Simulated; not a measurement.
# Na6H6, r2SCAN: a self-consistent calculation at fixed positions

Program: an electronic-structure code (development build), plane waves with its own PAW datasets. The cell is a slab in vacuum. It was generated, and needn't be a real material.

## Input

Lengths are in Å, energies in eV and positions fractional. Keys for the starting density, mixing and convergence are left out.

```yaml
crystal:
  lattice:
    - [3.451719, 0.0, 0.0]
    - [1.607204, 3.040839, 0.0]
    - [0.0, 0.0, 32.65856991]
  atoms:
    - { symbol: Na, position: [0.295914, 0.268265, 0.30113873] }
    - { symbol: Na, position: [0.511263, 0.63529, 0.3830492] }
    - { symbol: Na, position: [0.858956, 0.959847, 0.47533603] }
    - { symbol: Na, position: [0.210603, 0.295803, 0.56960693] }
    - { symbol: Na, position: [0.501809, 0.569161, 0.65344323] }
    - { symbol: Na, position: [0.839424, 0.922958, 0.73973141] }
    - { symbol: H, position: [0.626256, 0.599264, 0.26026859] }
    - { symbol: H, position: [0.849849, 0.898319, 0.34309374] }
    - { symbol: H, position: [0.253918, 0.240242, 0.42835257] }
    - { symbol: H, position: [0.53269, 0.564483, 0.52538661] }
    - { symbol: H, position: [0.954975, 0.91428, 0.60517012] }
    - { symbol: H, position: [0.17252, 0.257025, 0.70801168] }
kpoints:
  mp_grid: { grid: [6, 6, 1], shift: [0.5, 0.5, 0.0] }
magnetization:
  spin_polarized: false
scf:
  occupations: { method: gaussian, width: 0.1298 }
  lower_state_search: "off"
hamiltonian:
  pseudopotentials: { kind: paw }
  xc: r2scan
efield:
  axis: 3
  dipole_correction: true
  amplitude: 0.0
basis:
  ecutwfc: 500
```

## Result

- Free energy: -9027.9837 eV per cell, -752.3320 eV per atom (its zero depends on the PAW datasets)
- Energy extrapolated to zero smearing: -9027.9705 eV per cell
- Valence electrons: 60
- k-points at the start of the run: 18
- Spin: not polarised

Electrons near each atom are the smooth valence density's integral over a sphere (radii in Å: Na 1.40, H 0.66). The spheres may overlap, only waves up to 11 Å⁻¹ are summed, and the values aren't ionic charges.

| Atom | Electrons |
|---|---|
| Na 1 | 8.26 |
| Na 2 | 8.26 |
| Na 3 | 8.20 |
| Na 4 | 8.28 |
| Na 5 | 8.22 |
| Na 6 | 8.26 |
| H 7 | 0.53 |
| H 8 | 0.64 |
| H 9 | 0.62 |
| H 10 | 0.62 |
| H 11 | 0.63 |
| H 12 | 0.62 |

Long-wave Fourier components of the smooth valence density, as its integral over the cell times exp(-iG·r), in electrons:

| h k l | d, Å | Re | Im |
|---|---|---|---|
| 0 0 1 | 32.659 | -35.7 | 3.65 |
| 0 0 2 | 16.329 | -4.35 | 0.65 |
| 0 0 3 | 10.886 | 13.4 | -3.39 |
| 0 0 4 | 8.165 | 1.71 | -2.35 |
| 0 0 5 | 6.532 | -6.23 | 5.15 |
| 0 0 6 | 5.443 | -3.08 | 2.35 |
| 0 0 7 | 4.665 | 4.52 | -6.96 |
| 0 0 8 | 4.082 | 3.63 | -0.19 |
| 0 0 9 | 3.629 | -4.17 | 2.85 |
| 0 0 10 | 3.266 | -4.19 | 13.8 |
| 1 0 0 | 3.052 | -5.46 | -1.51 |
| 0 1 0 | 3.041 | -0.67 | -0.45 |
| 1 0 1 | 3.038 | -3.31 | 7.45 |
| 1 0 -1 | 3.038 | 9.95 | -3.05 |

This state isn't known to be the ground state.
